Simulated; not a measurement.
# AgNiSe2, PBE0: a self-consistent calculation at fixed positions

Program: an electronic-structure code (development build), plane waves with its own PAW datasets. The cell is a known structure type with other elements put in, at an estimated volume. It was generated, and needn't be a real material.

## Input

Lengths are in Å, energies in eV and positions fractional. Keys for the starting density, mixing and convergence are left out.

```yaml
crystal:
  lattice:
    - [1.838812, 3.184914, 0.0]
    - [-1.838812, 3.184914, 0.0]
    - [-1.838812, 1.061635, 7.063709]
  atoms:
    - { symbol: Ag, position: [0.1529, 0.6942, 0.4587] }
    - { symbol: Ni, position: [0.0, 0.0, 0.0], spin: 2.0 }
    - { symbol: Se, position: [0.2694, 0.4612, 0.8082] }
    - { symbol: Se, position: [0.7335, 0.533, 0.2005] }
kpoints:
  mp_grid: { grid: [6, 6, 3], shift: [0, 0, 0] }
magnetization:
  spin_polarized: true
scf:
  occupations: { method: gaussian, width: 0.1473 }
hamiltonian:
  pseudopotentials: { kind: paw }
  xc: pbe0
basis:
  ecutwfc: 420
```

## Result

- Free energy: -24372.9052 eV per cell, -6093.2263 eV per atom (its zero depends on the PAW datasets)
- Energy extrapolated to zero smearing: -24372.9046 eV per cell
- Valence electrons: 69
- k-points at the start of the run: 34
- Spin: collinear
- Total spin moment of the cell: about 1.0 μB

Electrons near each atom are the smooth valence density's integral over a sphere (radii in Å: Ag 1.40, Ni 1.38, Se 1.40). The spheres may overlap, only waves up to 11 Å⁻¹ are summed, and the values aren't ionic charges. The spin moments are the program's own, from other spheres that don't overlap.

| Atom | Electrons | Spin moment, μB |
|---|---|---|
| Ag 1 | 18.00 | -0.03 |
| Ni 2 | 17.42 | 1.34 |
| Se 3 | 15.03 | -0.11 |
| Se 4 | 15.03 | -0.11 |

Long-wave Fourier components of the smooth valence density, as its integral over the cell times exp(-iG·r), in electrons:

| h k l | d, Å | Re | Im |
|---|---|---|---|
| 0 0 1 | 7.064 | 9.83 | -4.73 |
| 0 0 2 | 3.532 | 8.05 | 7.96 |
| 0 1 1 | 3.150 | 18.8 | -10.7 |
| 1 0 0 | 3.150 | 18.8 | -10.7 |
| 1 1 0 | 3.150 | 18.8 | 10.7 |
| 0 1 0 | 3.050 | -12.2 | 11.6 |
| 1 0 -1 | 3.050 | -12.2 | 11.6 |
| 1 1 1 | 3.050 | -12.2 | -11.6 |
| 0 1 2 | 2.730 | 22.2 | 6.94 |
| 1 0 1 | 2.730 | 22.2 | 6.94 |
| 1 1 -1 | 2.730 | 22.2 | -6.94 |
| 0 1 -1 | 2.546 | 3.09 | -11.5 |
| 1 0 -2 | 2.546 | 3.09 | -11.5 |
| 1 1 2 | 2.546 | 3.09 | 11.5 |

This state isn't known to be the ground state.
